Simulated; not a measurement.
# In2IrSr, a composed functional: a self-consistent calculation at fixed positions

Program: an electronic-structure code (development build), plane waves with its own PAW datasets. The cell is a known structure type with other elements put in, at an estimated volume. It was generated, and needn't be a real material.

## Input

Lengths are in Å, energies in eV and positions fractional. Keys for the starting density, mixing and convergence are left out.

```yaml
crystal:
  lattice:
    - [0.0, 3.574623, 3.574623]
    - [3.574623, 0.0, 3.574623]
    - [3.574623, 3.574623, 0.0]
  atoms:
    - { symbol: In, position: [0.25, 0.25, 0.25] }
    - { symbol: In, position: [0.75, 0.75, 0.75] }
    - { symbol: Ir, position: [0.0, 0.0, 0.0] }
    - { symbol: Sr, position: [0.5, 0.5, 0.5] }
kpoints:
  mp_grid: { grid: [3, 3, 3], shift: [0, 0, 0] }
magnetization:
  spin_polarized: false
scf:
  occupations: { method: fermi_dirac, width: 0.1234 }
hamiltonian:
  pseudopotentials: { kind: paw }
  xc:
    exchange: hjs_pbesol
    correlation: pbesol
    exx: { coeff: 0.179, omega: 0.229 }
basis:
  ecutwfc: 420
```

## Result

The hybrid ran on the mesh above. Its free energy and density were then corrected to a 4×4×4 mesh, by adding the change that a PBEsol run showed between the two meshes.

- Free energy: -26414.6521 eV per cell, -6603.6630 eV per atom (its zero depends on the PAW datasets)
- Valence electrons: 53
- k-points at the start of the run: 4
- Spin: not polarised

Electrons near each atom are the smooth valence density's integral over a sphere (radii in Å: In 1.40, Ir 1.40, Sr 1.40). The spheres may overlap, only waves up to 11 Å⁻¹ are summed, and the values aren't ionic charges.

| Atom | Electrons |
|---|---|
| In 1 | 11.45 |
| In 2 | 11.45 |
| Ir 3 | 15.66 |
| Sr 4 | 8.19 |

Long-wave Fourier components of the smooth valence density, as the integral over the cell of the density times exp(-iG·r), in electrons:

| h k l | d, Å | Re | Im |
|---|---|---|---|
| 0 0 1 | 4.128 | 6.47 | 0.00 |
| 0 1 0 | 4.128 | 6.47 | 0.00 |
| 1 0 0 | 4.128 | 6.47 | 0.00 |
| 1 1 1 | 4.128 | 6.47 | 0.00 |
| 0 1 1 | 3.575 | -0.15 | 0.00 |
| 1 0 1 | 3.575 | -0.15 | 0.00 |
| 1 1 0 | 3.575 | -0.15 | 0.00 |
| 0 1 -1 | 2.528 | 24.4 | 0.00 |
| 1 0 -1 | 2.528 | 24.4 | 0.00 |
| 1 1 2 | 2.528 | 24.4 | 0.00 |
| 1 2 1 | 2.528 | 24.4 | 0.00 |
| 1 -1 0 | 2.528 | 24.4 | 0.00 |
| 2 1 1 | 2.528 | 24.4 | 0.00 |
| 0 1 2 | 2.156 | 3.62 | 0.00 |

This state isn't known to be the ground state.
